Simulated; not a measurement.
# Th2O2S2, PBE: a self-consistent calculation at fixed positions

Program: an electronic-structure code (development build), plane waves with its own PAW datasets. The cell is a known structure type with other elements put in, then strained and with its atoms displaced. It was generated, and needn't be a real material.

## Input

Lengths are in Å, energies in eV and positions fractional. Keys for the starting density, mixing and convergence are left out.

```yaml
crystal:
  lattice:
    - [3.840767, -0.067823, -0.041466]
    - [-0.067823, 4.100893, -0.009401]
    - [-0.072191, -0.016366, 6.952588]
  atoms:
    - { symbol: Th, position: [0.000587, 0.516413, 0.172925] }
    - { symbol: Th, position: [0.514997, 0.009222, 0.826003] }
    - { symbol: O, position: [0.004952, 0.010925, 0.98297] }
    - { symbol: O, position: [0.514252, 0.489463, 0.983539] }
    - { symbol: S, position: [0.017785, 0.524124, 0.633173] }
    - { symbol: S, position: [0.51277, 0.032176, 0.371939] }
kpoints:
  mp_grid: { grid: [5, 5, 3], shift: [0.5, 0.0, 0.0] }
magnetization:
  spin_polarized: false
scf:
  occupations: { method: fermi_dirac }
  lower_state_search: "off"
hamiltonian:
  pseudopotentials: { kind: paw }
  xc: pbe
basis:
  ecutwfc: 420
```

## Result

- Free energy: -29418.2918 eV per cell, -4903.0486 eV per atom (its zero depends on the PAW datasets)
- Energy extrapolated to zero smearing: -29418.2917 eV per cell
- Valence electrons: 48
- k-points at the start of the run: 38
- Spin: not polarised

Electrons near each atom are the smooth valence density's integral over a sphere (radii in Å: Th 1.40, O 0.95, S 1.32). The spheres may overlap, only waves up to 11 Å⁻¹ are summed, and the values aren't ionic charges.

| Atom | Electrons |
|---|---|
| Th 1 | 8.55 |
| Th 2 | 8.73 |
| O 3 | 5.84 |
| O 4 | 5.82 |
| S 5 | 5.32 |
| S 6 | 5.29 |

Long-wave Fourier components of the smooth valence density, as its integral over the cell times exp(-iG·r), in electrons:

| h k l | d, Å | Re | Im |
|---|---|---|---|
| 0 0 1 | 6.951 | 12.8 | 1.40 |
| 0 1 0 | 4.099 | 0.00 | -0.62 |
| 1 0 0 | 3.838 | 0.01 | 0.71 |
| 0 1 -1 | 3.539 | 0.07 | -4.53 |
| 0 1 1 | 3.523 | -0.14 | 3.62 |
| 0 0 2 | 3.476 | 3.26 | 2.02 |
| 1 0 -1 | 3.391 | 0.07 | 4.27 |
| 1 0 1 | 3.330 | 0.10 | -3.03 |
| 1 -1 0 | 2.851 | -3.06 | -1.13 |
| 1 1 0 | 2.755 | -2.17 | 1.53 |
| 0 1 -2 | 2.658 | -1.20 | -9.67 |
| 1 -1 -1 | 2.649 | 8.67 | -1.12 |
| 0 1 2 | 2.644 | 1.29 | 8.29 |
| 1 -1 1 | 2.627 | 7.76 | 0.41 |

This state isn't known to be the ground state.
